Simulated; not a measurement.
# Co4Sb12, r2SCAN: a self-consistent calculation at fixed positions

Program: an electronic-structure code (development build), plane waves with its own PAW datasets. The cell matches entry 9015513 of the Crystallography Open Database, at 1.006 times its volume per atom.

## Input

Lengths are in Å, energies in eV and positions fractional. Keys for the starting density, mixing and convergence are left out.

```yaml
crystal:
  lattice:
    - [-4.52596909, 4.52596909, 4.52596909]
    - [4.52596909, -4.52596909, 4.52596909]
    - [4.52596909, 4.52596909, -4.52596909]
  atoms:
    - { symbol: Co, position: [0.5, 0.5, 0.5] }
    - { symbol: Co, position: [0.0, 0.0, 0.5] }
    - { symbol: Co, position: [0.5, 0.0, 0.0] }
    - { symbol: Co, position: [0.0, 0.5, 0.0] }
    - { symbol: Sb, position: [0.4953, 0.1602, 0.3351] }
    - { symbol: Sb, position: [0.8251, 0.1602, 0.6649] }
    - { symbol: Sb, position: [0.5047, 0.8398, 0.6649] }
    - { symbol: Sb, position: [0.1749, 0.8398, 0.3351] }
    - { symbol: Sb, position: [0.3351, 0.4953, 0.1602] }
    - { symbol: Sb, position: [0.6649, 0.8251, 0.1602] }
    - { symbol: Sb, position: [0.6649, 0.5047, 0.8398] }
    - { symbol: Sb, position: [0.3351, 0.1749, 0.8398] }
    - { symbol: Sb, position: [0.1602, 0.3351, 0.4953] }
    - { symbol: Sb, position: [0.1602, 0.6649, 0.8251] }
    - { symbol: Sb, position: [0.8398, 0.6649, 0.5047] }
    - { symbol: Sb, position: [0.8398, 0.3351, 0.1749] }
kpoints:
  mp_grid: { grid: [3, 3, 3], shift: [0.0, 0.0, 0.0] }
magnetization:
  spin_polarized: false
scf:
  occupations: { method: fermi_dirac, width: 0.0151 }
  lower_state_search: "off"
hamiltonian:
  pseudopotentials: { kind: paw }
  xc: r2scan
basis:
  ecutwfc: 500
```

## Result

- Free energy: -98517.9701 eV per cell, -6157.3731 eV per atom (its zero depends on the PAW datasets)
- Energy extrapolated to zero smearing: -98517.9701 eV per cell
- Valence electrons: 248
- k-points at the start of the run: 4
- Spin: not polarised

Electrons near each atom are the smooth valence density's integral over a sphere (radii in Å: Co 1.39, Sb 1.40). The spheres may overlap, only waves up to 11 Å⁻¹ are summed, and the values aren't ionic charges.

| Atom | Electrons |
|---|---|
| Co 1 | 17.10 |
| Co 2 | 17.10 |
| Co 3 | 17.10 |
| Co 4 | 17.10 |
| Sb 5 | 13.15 |
| Sb 6 | 13.15 |
| Sb 7 | 13.15 |
| Sb 8 | 13.15 |
| Sb 9 | 13.15 |
| Sb 10 | 13.15 |
| Sb 11 | 13.15 |
| Sb 12 | 13.15 |
| Sb 13 | 13.15 |
| Sb 14 | 13.15 |
| Sb 15 | 13.15 |
| Sb 16 | 13.15 |

Long-wave Fourier components of the smooth valence density, as its integral over the cell times exp(-iG·r), in electrons:

| h k l | d, Å | Re | Im |
|---|---|---|---|
| 0 0 1 | 6.401 | -12.9 | 0.00 |
| 0 1 0 | 6.401 | -12.9 | 0.00 |
| 0 1 -1 | 6.401 | -12.9 | 0.00 |
| 1 0 0 | 6.401 | -12.9 | 0.00 |
| 1 0 -1 | 6.401 | -12.9 | 0.00 |
| 1 -1 0 | 6.401 | -12.9 | 0.00 |
| 1 1 -1 | 4.526 | -55.1 | 0.00 |
| 1 -1 1 | 4.526 | -55.1 | 0.00 |
| 1 -1 -1 | 4.526 | -55.1 | 0.00 |
| 0 2 -1 | 3.695 | -12.9 | 0.00 |
| 1 1 0 | 3.695 | -12.9 | 0.00 |
| 1 1 -2 | 3.695 | -12.9 | 0.00 |
| 2 0 -1 | 3.695 | -12.9 | 0.00 |
| 0 1 1 | 3.695 | -12.9 | 0.00 |

This state isn't known to be the ground state.
